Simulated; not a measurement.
# Pt4Y4Sn8, a composed functional: a self-consistent calculation at fixed positions

Program: an electronic-structure code (development build), plane waves with its own PAW datasets. The cell is a known structure type with other elements put in, then strained and with its atoms displaced. It was generated, and needn't be a real material.

## Input

Lengths are in Å, energies in eV and positions fractional. Keys for the starting density, mixing and convergence are left out.

```yaml
crystal:
  lattice:
    - [0.039079, 0.102997, 9.193264]
    - [4.496783, -0.003174, 0.019278]
    - [2.222836, 8.382144, -4.490678]
  atoms:
    - { symbol: Pt, position: [0.399583, 0.34344, 0.285036] }
    - { symbol: Pt, position: [0.130285, 0.586015, 0.72234] }
    - { symbol: Pt, position: [0.601633, 0.60813, 0.693597] }
    - { symbol: Pt, position: [0.913325, 0.387598, 0.278796] }
    - { symbol: "Y", position: [0.669661, 0.826788, 0.358879] }
    - { symbol: "Y", position: [0.319578, 0.183061, 0.648511] }
    - { symbol: Sn, position: [0.568057, 0.41605, 0.154895] }
    - { symbol: Sn, position: [0.44301, 0.611412, 0.818119] }
    - { symbol: Sn, position: [0.074511, 0.478947, 0.152209] }
    - { symbol: Sn, position: [0.926574, 0.566111, 0.85496] }
    - { symbol: "Y", position: [0.272577, 0.020848, 0.992076] }
    - { symbol: "Y", position: [0.745692, 0.059998, 0.977503] }
    - { symbol: Sn, position: [0.617667, 0.233727, 0.57287] }
    - { symbol: Sn, position: [0.053212, 0.767677, 0.430597] }
    - { symbol: Sn, position: [0.366343, 0.762508, 0.421811] }
    - { symbol: Sn, position: [0.962738, 0.236218, 0.56745] }
kpoints:
  mp_grid: { grid: [3, 4, 2], shift: [0.0, 0.0, 0.0] }
magnetization:
  spin_polarized: false
scf:
  occupations: { method: fermi_dirac }
  lower_state_search: "off"
hamiltonian:
  pseudopotentials: { kind: paw }
  xc: { exchange: { pbe: 0.58, rpw86: 0.42 }, correlation: pbe }
basis:
  ecutwfc: 420
```

## Result

- Free energy: -114044.8699 eV per cell, -7127.8044 eV per atom (its zero depends on the PAW datasets)
- Energy extrapolated to zero smearing: -114044.7856 eV per cell
- Valence electrons: 228
- k-points at the start of the run: 14
- Spin: not polarised

Electrons near each atom are the smooth valence density's integral over a sphere (radii in Å: Pt 1.40, Y 1.40, Sn 1.40). The spheres may overlap, only waves up to 11 Å⁻¹ are summed, and the values aren't ionic charges.

| Atom | Electrons |
|---|---|
| Pt 1 | 17.35 |
| Pt 2 | 17.30 |
| Pt 3 | 17.65 |
| Pt 4 | 17.36 |
| Y 5 | 9.02 |
| Y 6 | 9.20 |
| Sn 7 | 12.68 |
| Sn 8 | 12.93 |
| Sn 9 | 12.68 |
| Sn 10 | 12.47 |
| Y 11 | 8.77 |
| Y 12 | 8.79 |
| Sn 13 | 12.74 |
| Sn 14 | 12.61 |
| Sn 15 | 12.60 |
| Sn 16 | 12.57 |

Long-wave Fourier components of the smooth valence density, as its integral over the cell times exp(-iG·r), in electrons:

| h k l | d, Å | Re | Im |
|---|---|---|---|
| 0 0 1 | 8.434 | -26.4 | 1.73 |
| 1 0 0 | 8.149 | -5.90 | -5.05 |
| 1 0 -1 | 7.995 | 0.28 | 5.85 |
| 1 0 1 | 4.845 | 3.60 | -1.32 |
| 1 0 -2 | 4.749 | 5.13 | 0.28 |
| 2 0 -1 | 4.596 | -34.9 | 12.0 |
| 0 1 0 | 4.347 | -54.1 | -4.40 |
| 0 1 1 | 4.343 | -26.0 | -3.85 |
| 0 0 2 | 4.217 | -29.8 | -1.03 |
| 2 0 0 | 4.074 | 34.9 | -3.37 |
| 1 1 0 | 4.053 | 2.62 | 1.42 |
| 1 -1 -1 | 4.026 | 7.82 | -6.47 |
| 2 0 -2 | 3.998 | 24.6 | 1.06 |
| 1 1 1 | 3.665 | -4.42 | 5.73 |

This state isn't known to be the ground state.
